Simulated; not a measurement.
# OAl3, a composed functional: a self-consistent calculation at fixed positions

Program: an electronic-structure code (development build), plane waves with its own PAW datasets. The cell is a known structure type with other elements put in, then strained and with its atoms displaced. It was generated, and needn't be a real material.

## Input

Lengths are in Å, energies in eV and positions fractional. Keys for the starting density, mixing and convergence are left out.

```yaml
crystal:
  lattice:
    - [3.716267, 0.001264, 0.001715]
    - [0.001264, 3.723005, 0.002687]
    - [0.001715, 0.002687, 3.725012]
  atoms:
    - { symbol: O, position: [0.997053, 0.979201, 0.973279] }
    - { symbol: Al, position: [0.001726, 0.51479, 0.499298] }
    - { symbol: Al, position: [0.480213, 0.993829, 0.491905] }
    - { symbol: Al, position: [0.499009, 0.500121, 0.998657] }
kpoints:
  mp_grid: { grid: [5, 5, 5], shift: [0.0, 0.5, 0.5] }
magnetization:
  spin_polarized: false
scf:
  occupations: { method: cold, width: 0.2556 }
  lower_state_search: "off"
hamiltonian:
  pseudopotentials: { kind: paw }
  xc: { exchange: r2scan, correlation: pbe }
basis:
  ecutwfc: 500
```

## Result

- Free energy: -2185.6239 eV per cell, -546.4060 eV per atom (its zero depends on the PAW datasets)
- Energy extrapolated to zero smearing: -2185.6174 eV per cell
- Valence electrons: 15
- k-points at the start of the run: 63
- Spin: not polarised

Electrons near each atom are the smooth valence density's integral over a sphere (radii in Å: O 0.95, Al 1.40). The spheres may overlap, only waves up to 11 Å⁻¹ are summed, and the values aren't ionic charges.

| Atom | Electrons |
|---|---|
| O 1 | 5.51 |
| Al 2 | 2.31 |
| Al 3 | 2.33 |
| Al 4 | 2.32 |

Long-wave Fourier components of the smooth valence density, as its integral over the cell times exp(-iG·r), in electrons:

| h k l | d, Å | Re | Im |
|---|---|---|---|
| 0 0 1 | 3.725 | 3.75 | 0.74 |
| 0 1 0 | 3.723 | 3.78 | 0.76 |
| 1 0 0 | 3.716 | 3.82 | -0.07 |
| 0 1 1 | 2.635 | 3.80 | 1.14 |
| 1 0 1 | 2.632 | 3.92 | 0.81 |
| 0 1 -1 | 2.631 | 3.97 | -0.19 |
| 1 1 0 | 2.631 | 3.96 | 0.60 |
| 1 0 -1 | 2.630 | 3.96 | -0.57 |
| 1 -1 0 | 2.629 | 3.98 | -0.46 |
| 1 1 1 | 2.151 | 2.93 | 1.08 |
| 1 -1 -1 | 2.148 | 2.96 | -0.98 |
| 1 -1 1 | 2.148 | 3.10 | 0.17 |
| 1 1 -1 | 2.147 | 3.10 | -0.07 |
| 0 0 2 | 1.863 | 1.90 | 0.88 |

This state isn't known to be the ground state.
